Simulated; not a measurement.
# Mg5ZnRh2, a composed functional: a self-consistent calculation at fixed positions

Program: an electronic-structure code (development build), plane waves with its own PAW datasets. The cell is a crystal's, with a point defect. It was generated, and needn't be a real material.

## Input

Lengths are in Å, energies in eV and positions fractional. Keys for the starting density, mixing and convergence are left out.

```yaml
crystal:
  lattice:
    - [4.560049, -0.110138, 0.068816]
    - [-2.375407, 3.923819, -0.02857]
    - [0.124485, 0.012193, 8.177432]
  atoms:
    - { symbol: Mg, position: [0.340457, 0.675981, 0.587486] }
    - { symbol: Mg, position: [0.66979, 0.333476, 0.0875] }
    - { symbol: Mg, position: [0.351989, 0.664398, 0.9178] }
    - { symbol: Mg, position: [0.672311, 0.343409, 0.410939] }
    - { symbol: Mg, position: [0.996397, 0.994014, 0.247343] }
    - { symbol: Zn, position: [0.006155, 0.000268, 0.749966] }
    - { symbol: Rh, position: [0.334621, 0.665719, 0.255291] }
    - { symbol: Rh, position: [0.658636, 0.330084, 0.753834] }
kpoints:
  mp_grid: { grid: [3, 3, 1], shift: [0, 0, 0] }
magnetization:
  spin_polarized: false
scf:
  occupations: { method: fermi_dirac }
hamiltonian:
  pseudopotentials: { kind: paw }
  xc: { preset: r2scan0, exx: 0.197 }
basis:
  ecutwfc: 500
```

## Result

The hybrid ran on the mesh above. Its free energy and density were then corrected to a 5×5×3 mesh, by adding the change that an r2SCAN run showed between the two meshes.

- Free energy: -25786.5848 eV per cell, -3223.3231 eV per atom (its zero depends on the PAW datasets)
- Valence electrons: 96
- k-points at the start of the run: 5
- Spin: not polarised

Electrons near each atom are the smooth valence density's integral over a sphere (radii in Å: Mg 1.40, Zn 1.40, Rh 1.40). The spheres may overlap, only waves up to 11 Å⁻¹ are summed, and the values aren't ionic charges.

| Atom | Electrons |
|---|---|
| Mg 1 | 9.00 |
| Mg 2 | 9.07 |
| Mg 3 | 9.02 |
| Mg 4 | 9.07 |
| Mg 5 | 9.20 |
| Zn 6 | 11.30 |
| Rh 7 | 16.41 |
| Rh 8 | 16.35 |

Long-wave Fourier components of the smooth valence density, as its integral over the cell times exp(-iG·r), in electrons:

| h k l | d, Å | Re | Im |
|---|---|---|---|
| 0 0 1 | 8.175 | 0.21 | 1.60 |
| 0 0 2 | 4.087 | -29.5 | 1.08 |
| 1 -1 0 | 4.011 | -10.0 | -0.19 |
| 0 1 0 | 3.865 | -11.2 | 0.54 |
| 1 0 0 | 3.843 | -12.6 | 0.41 |
| 1 -1 1 | 3.636 | 8.68 | 2.34 |
| 1 -1 -1 | 3.566 | -7.12 | -2.25 |
| 1 0 1 | 3.515 | -7.17 | 1.30 |
| 0 1 1 | 3.500 | 7.87 | 1.42 |
| 0 1 -1 | 3.489 | -7.79 | -3.34 |
| 1 0 -1 | 3.441 | 6.18 | 0.20 |
| 1 -1 2 | 2.899 | -11.5 | 1.44 |
| 1 0 2 | 2.839 | -11.5 | -0.74 |
| 1 -1 -2 | 2.828 | -11.2 | 0.81 |

This state isn't known to be the ground state.
